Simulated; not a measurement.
# Sn2Y4, PBE: a self-consistent calculation at fixed positions

Program: an electronic-structure code (development build), plane waves with its own PAW datasets. The cell is a known structure type with other elements put in, at an estimated volume. It was generated, and needn't be a real material.

## Input

Lengths are in Å, energies in eV and positions fractional. Keys for the starting density, mixing and convergence are left out.

```yaml
crystal:
  lattice:
    - [5.480875, 0.0, 0.0]
    - [-2.740438, 4.746579, 0.0]
    - [0.0, 0.0, 6.880712]
  atoms:
    - { symbol: Sn, position: [0.3333, 0.6667, 0.25] }
    - { symbol: Sn, position: [0.6666, 0.3333, 0.75] }
    - { symbol: "Y", position: [0.3333, 0.6667, 0.75] }
    - { symbol: "Y", position: [0.6666, 0.3333, 0.25] }
    - { symbol: "Y", position: [0.0, 0.0, 0.0] }
    - { symbol: "Y", position: [0.0, 0.0, 0.5] }
kpoints:
  mp_grid: { grid: [4, 4, 3], shift: [0.0, 0.0, 0.0] }
magnetization:
  spin_polarized: false
scf:
  occupations: { method: gaussian, width: 0.0187 }
  lower_state_search: "off"
hamiltonian:
  pseudopotentials: { kind: paw }
  xc: pbe
basis:
  ecutwfc: 420
```

## Result

- Free energy: -27446.4152 eV per cell, -4574.4025 eV per atom (its zero depends on the PAW datasets)
- Energy extrapolated to zero smearing: -27446.4141 eV per cell
- Valence electrons: 72
- k-points at the start of the run: 14
- Spin: not polarised

Electrons near each atom are the smooth valence density's integral over a sphere (radii in Å: Sn 1.40, Y 1.40). The spheres may overlap, only waves up to 11 Å⁻¹ are summed, and the values aren't ionic charges.

| Atom | Electrons |
|---|---|
| Sn 1 | 12.27 |
| Sn 2 | 12.27 |
| Y 3 | 8.84 |
| Y 4 | 8.84 |
| Y 5 | 8.84 |
| Y 6 | 8.84 |

Long-wave Fourier components of the smooth valence density, as its integral over the cell times exp(-iG·r), in electrons:

| h k l | d, Å | Re | Im |
|---|---|---|---|
| 0 1 0 | 4.747 | -3.20 | 0.00 |
| 1 -1 0 | 4.747 | -3.21 | -0.01 |
| 1 0 0 | 4.747 | -3.21 | -0.01 |
| 0 1 1 | 3.907 | 5.57 | 0.00 |
| 0 1 -1 | 3.907 | -5.57 | 0.00 |
| 1 -1 1 | 3.907 | 5.57 | 0.00 |
| 1 -1 -1 | 3.907 | -5.57 | 0.00 |
| 1 0 1 | 3.907 | -5.57 | 0.00 |
| 1 0 -1 | 3.907 | 5.57 | 0.00 |
| 0 0 2 | 3.440 | -18.4 | 0.00 |
| 0 1 2 | 2.786 | 21.8 | 0.00 |
| 0 1 -2 | 2.786 | 21.8 | 0.00 |
| 1 0 2 | 2.786 | 21.8 | 0.00 |
| 1 0 -2 | 2.786 | 21.8 | 0.00 |

This state isn't known to be the ground state.
